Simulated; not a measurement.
# Tl4O6C2, a composed functional: a self-consistent calculation at fixed positions

Program: an electronic-structure code (development build), plane waves with its own PAW datasets. The cell is a slab in vacuum. It was generated, and needn't be a real material.

## Input

Lengths are in Å, energies in eV and positions fractional. Keys for the starting density, mixing and convergence are left out.

```yaml
crystal:
  lattice:
    - [6.985248, 0.0, 0.0]
    - [1.879021, 4.815255, 0.0]
    - [0.0, 0.0, 21.94349969]
  atoms:
    - { symbol: Tl, position: [0.432099, 0.827118, 0.55674313] }
    - { symbol: Tl, position: [0.258045, 0.900073, 0.40110147] }
    - { symbol: Tl, position: [0.602123, 0.274634, 0.46779211] }
    - { symbol: Tl, position: [0.115722, 0.496913, 0.49081811] }
    - { symbol: O, position: [0.971092, 0.342944, 0.40404888] }
    - { symbol: O, position: [0.769275, 0.97394, 0.5472605] }
    - { symbol: O, position: [0.763941, 0.425052, 0.55756712] }
    - { symbol: O, position: [0.945444, 0.804726, 0.40376462] }
    - { symbol: O, position: [0.356386, 0.342029, 0.6018654] }
    - { symbol: O, position: [0.037599, 0.033482, 0.61264155] }
    - { symbol: C, position: [0.87485, 0.624919, 0.38735845] }
    - { symbol: C, position: [0.846192, 0.147174, 0.57382948] }
kpoints:
  mp_grid: { grid: [3, 4, 1], shift: [0.5, 0.0, 0.0] }
magnetization:
  spin_polarized: false
scf:
  occupations: { method: cold, width: 0.275 }
  lower_state_search: "off"
hamiltonian:
  pseudopotentials: { kind: paw }
  xc:
    exchange: { pbe: { weight: 1.0, kappa: 0.631, mu: 0.2245 } }
    correlation: pbesol
efield:
  axis: 3
  dipole_correction: true
  amplitude: -0.229
basis:
  ecutwfc: 420
```

## Result

- Free energy: -49742.4015 eV per cell, -4145.2001 eV per atom (its zero depends on the PAW datasets)
- Energy extrapolated to zero smearing: -49742.3959 eV per cell
- Valence electrons: 96
- k-points at the start of the run: 7
- Spin: not polarised

Electrons near each atom are the smooth valence density's integral over a sphere (radii in Å: Tl 1.40, O 0.95, C 1.06). The spheres may overlap, only waves up to 11 Å⁻¹ are summed, and the values aren't ionic charges.

| Atom | Electrons |
|---|---|
| Tl 1 | 11.09 |
| Tl 2 | 11.19 |
| Tl 3 | 11.21 |
| Tl 4 | 11.18 |
| O 5 | 5.71 |
| O 6 | 5.82 |
| O 7 | 5.74 |
| O 8 | 5.92 |
| O 9 | 5.23 |
| O 10 | 5.50 |
| C 11 | 4.74 |
| C 12 | 4.79 |

Long-wave Fourier components of the smooth valence density, as its integral over the cell times exp(-iG·r), in electrons:

| h k l | d, Å | Re | Im |
|---|---|---|---|
| 0 0 1 | 21.944 | -84.6 | -2.36 |
| 0 0 2 | 10.972 | 55.4 | 2.69 |
| 0 0 3 | 7.314 | -19.9 | -0.25 |
| 1 0 0 | 6.507 | 7.24 | -2.63 |
| 1 0 1 | 6.239 | -6.47 | -5.52 |
| 1 0 -1 | 6.239 | -2.93 | 7.90 |
| 1 0 2 | 5.597 | 2.09 | 13.4 |
| 1 0 -2 | 5.597 | -5.07 | -8.86 |
| 0 0 4 | 5.486 | -8.95 | -4.05 |
| 1 0 3 | 4.862 | 2.63 | -17.7 |
| 1 0 -3 | 4.862 | 13.2 | 6.20 |
| 0 1 0 | 4.815 | 2.30 | -2.38 |
| 1 1 0 | 4.792 | 7.00 | -0.98 |
| 0 1 1 | 4.703 | 4.66 | 5.03 |

This state isn't known to be the ground state.
